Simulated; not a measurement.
# As4Th2, r2SCAN: a self-consistent calculation at fixed positions

Program: an electronic-structure code (development build), plane waves with its own PAW datasets. The cell is a known structure type with other elements put in, at an estimated volume, with no exact symmetry. It was generated, and needn't be a real material.

## Input

Lengths are in Å, energies in eV and positions fractional. Keys for the starting density, mixing and convergence are left out.

```yaml
crystal:
  lattice:
    - [4.14634101, -0.0266426, 0.02361896]
    - [-0.0266426, 4.00989396, -0.04038264]
    - [0.04956638, -0.08474938, 8.63740972]
  atoms:
    - { symbol: As, position: [0.004511, 0.007088, 0.993063] }
    - { symbol: As, position: [0.492859, 0.491102, 0.007734] }
    - { symbol: As, position: [0.484266, 0.007719, 0.637636] }
    - { symbol: As, position: [0.019992, 0.495693, 0.357083] }
    - { symbol: Th, position: [0.508283, 0.003385, 0.284334] }
    - { symbol: Th, position: [0.987463, 0.498964, 0.721518] }
kpoints:
  mp_grid: { grid: [4, 5, 2], shift: [0.5, 0.5, 0.5] }
magnetization:
  spin_polarized: false
scf:
  occupations: { method: methfessel_paxton, width: 0.0103 }
  lower_state_search: "off"
hamiltonian:
  pseudopotentials: { kind: paw }
  xc: r2scan
basis:
  ecutwfc: 500
```

## Result

- Free energy: -45954.4973 eV per cell, -7659.0829 eV per atom (its zero depends on the PAW datasets)
- Energy extrapolated to zero smearing: -45954.4972 eV per cell
- Valence electrons: 84
- k-points at the start of the run: 20
- Spin: not polarised

Electrons near each atom are the smooth valence density's integral over a sphere (radii in Å: As 1.40, Th 1.40). The spheres may overlap, only waves up to 11 Å⁻¹ are summed, and the values aren't ionic charges.

| Atom | Electrons |
|---|---|
| As 1 | 14.01 |
| As 2 | 14.01 |
| As 3 | 14.30 |
| As 4 | 14.30 |
| Th 5 | 8.53 |
| Th 6 | 8.52 |

Long-wave Fourier components of the smooth valence density, as its integral over the cell times exp(-iG·r), in electrons:

| h k l | d, Å | Re | Im |
|---|---|---|---|
| 0 0 1 | 8.636 | 6.21 | -0.30 |
| 0 0 2 | 4.318 | 7.25 | 0.18 |
| 1 0 0 | 4.146 | -0.04 | -2.75 |
| 0 1 0 | 4.009 | 0.01 | -2.25 |
| 1 0 1 | 3.754 | 0.11 | -5.13 |
| 1 0 -1 | 3.721 | 0.95 | 6.56 |
| 0 1 -1 | 3.664 | -0.57 | -8.69 |
| 0 1 1 | 3.609 | -0.38 | 7.71 |
| 1 0 2 | 3.007 | -0.47 | 18.1 |
| 1 0 -2 | 2.974 | -0.98 | -19.4 |
| 0 1 -2 | 2.967 | 0.98 | 14.3 |
| 0 1 2 | 2.909 | 0.55 | -15.7 |
| 1 -1 0 | 2.901 | -6.85 | -0.04 |
| 0 0 3 | 2.879 | 40.4 | 0.51 |

This state isn't known to be the ground state.
